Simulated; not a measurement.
# Hg2ReSe4, PBE: a self-consistent calculation at fixed positions

Program: an electronic-structure code (development build), plane waves with its own PAW datasets. The cell is a known structure type with other elements put in, then strained and with its atoms displaced. It was generated, and needn't be a real material.

## Input

Lengths are in Å, energies in eV and positions fractional. Keys for the starting density, mixing and convergence are left out.

```yaml
crystal:
  lattice:
    - [0.175156, 5.818266, -0.043723]
    - [5.528889, 0.175156, -0.046207]
    - [2.897826, 3.040052, -5.807052]
  atoms:
    - { symbol: Hg, position: [0.262723, 0.770527, 0.471991] }
    - { symbol: Re, position: [0.749126, 0.228165, 0.511578] }
    - { symbol: Se, position: [0.886622, 0.279276, 0.780747] }
    - { symbol: Se, position: [0.74178, 0.677437, 0.206888] }
    - { symbol: Se, position: [0.362624, 0.944234, 0.75904] }
    - { symbol: Se, position: [0.060866, 0.084307, 0.241938] }
    - { symbol: Hg, position: [0.523748, 0.515883, 0.983302] }
kpoints:
  mp_grid: { grid: [4, 4, 3], shift: [0.0, 0.0, 0.5] }
magnetization:
  spin_polarized: false
scf:
  occupations: { method: fermi_dirac }
  lower_state_search: "off"
hamiltonian:
  pseudopotentials: { kind: paw }
  xc: pbe
basis:
  ecutwfc: 420
```

## Result

- Free energy: -60370.3903 eV per cell, -8624.3415 eV per atom (its zero depends on the PAW datasets)
- Energy extrapolated to zero smearing: -60370.3279 eV per cell
- Valence electrons: 119
- k-points at the start of the run: 26
- Spin: not polarised

Electrons near each atom are the smooth valence density's integral over a sphere (radii in Å: Hg 1.40, Re 1.40, Se 1.40). The spheres may overlap, only waves up to 11 Å⁻¹ are summed, and the values aren't ionic charges.

| Atom | Electrons |
|---|---|
| Hg 1 | 18.57 |
| Re 2 | 13.65 |
| Se 3 | 14.98 |
| Se 4 | 14.92 |
| Se 5 | 15.15 |
| Se 6 | 15.10 |
| Hg 7 | 18.57 |

Long-wave Fourier components of the smooth valence density, as its integral over the cell times exp(-iG·r), in electrons:

| h k l | d, Å | Re | Im |
|---|---|---|---|
| 0 0 1 | 5.761 | -4.26 | -0.07 |
| 1 0 1 | 5.217 | -7.50 | -0.74 |
| 1 0 0 | 5.158 | -4.44 | 4.93 |
| 0 1 1 | 5.009 | -3.90 | 0.12 |
| 0 1 0 | 4.949 | 3.33 | 3.03 |
| 1 1 1 | 4.131 | -5.66 | -2.61 |
| 1 -1 0 | 3.884 | -6.91 | -1.51 |
| 1 1 2 | 3.392 | 37.8 | 42.0 |
| 1 1 0 | 3.323 | 33.9 | -40.4 |
| 1 0 2 | 3.225 | -15.4 | -7.02 |
| 1 -1 -1 | 3.223 | 40.0 | 35.6 |
| 1 -1 1 | 3.219 | 31.7 | -38.0 |
| 1 0 -1 | 3.183 | -15.0 | 19.8 |
| 0 1 2 | 3.176 | -21.6 | 8.09 |

This state isn't known to be the ground state.
